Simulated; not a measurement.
# YbP, a composed functional: a self-consistent calculation at fixed positions

Program: an electronic-structure code (development build), plane waves with its own PAW datasets. The cell is a known structure type with other elements put in, at an estimated volume. It was generated, and needn't be a real material.

## Input

Lengths are in Å, energies in eV and positions fractional. Keys for the starting density, mixing and convergence are left out.

```yaml
crystal:
  lattice:
    - [0.0, 2.810799, 2.810799]
    - [2.810799, 0.0, 2.810799]
    - [2.810799, 2.810799, 0.0]
  atoms:
    - { symbol: Yb, position: [0.0, 0.0, 0.0] }
    - { symbol: P, position: [0.5, 0.5, 0.5] }
kpoints:
  mp_grid: { grid: [6, 6, 6], shift: [0.0, 0.0, 0.0] }
magnetization:
  spin_polarized: false
scf:
  occupations: { method: fermi_dirac }
  lower_state_search: "off"
hamiltonian:
  pseudopotentials: { kind: paw }
  xc:
    exchange: { pbe: { weight: 1.0, kappa: 0.96, mu: 0.2389 } }
    correlation: lyp
basis:
  ecutwfc: 420
```

## Result

- Free energy: -14578.2189 eV per cell, -7289.1094 eV per atom (its zero depends on the PAW datasets)
- Energy extrapolated to zero smearing: -14578.1505 eV per cell
- Valence electrons: 29
- k-points at the start of the run: 16
- Spin: not polarised

Electrons near each atom are the smooth valence density's integral over a sphere (radii in Å: Yb 1.40, P 1.39). The spheres may overlap, only waves up to 11 Å⁻¹ are summed, and the values aren't ionic charges.

| Atom | Electrons |
|---|---|
| Yb 1 | 22.05 |
| P 2 | 4.64 |

Long-wave Fourier components of the smooth valence density, as its integral over the cell times exp(-iG·r), in electrons:

| h k l | d, Å | Re | Im |
|---|---|---|---|
| 0 0 1 | 3.246 | 14.9 | 0.00 |
| 0 1 0 | 3.246 | 14.9 | 0.00 |
| 1 0 0 | 3.246 | 14.9 | 0.00 |
| 1 1 1 | 3.246 | 14.9 | 0.00 |
| 0 1 1 | 2.811 | 17.3 | 0.00 |
| 1 0 1 | 2.811 | 17.3 | 0.00 |
| 1 1 0 | 2.811 | 17.3 | 0.00 |
| 0 1 -1 | 1.988 | 12.0 | 0.00 |
| 1 0 -1 | 1.988 | 12.0 | 0.00 |
| 1 1 2 | 1.988 | 12.0 | 0.00 |
| 1 2 1 | 1.988 | 12.0 | 0.00 |
| 1 -1 0 | 1.988 | 12.0 | 0.00 |
| 2 1 1 | 1.988 | 12.0 | 0.00 |
| 0 1 2 | 1.695 | 9.75 | 0.00 |

This state isn't known to be the ground state.
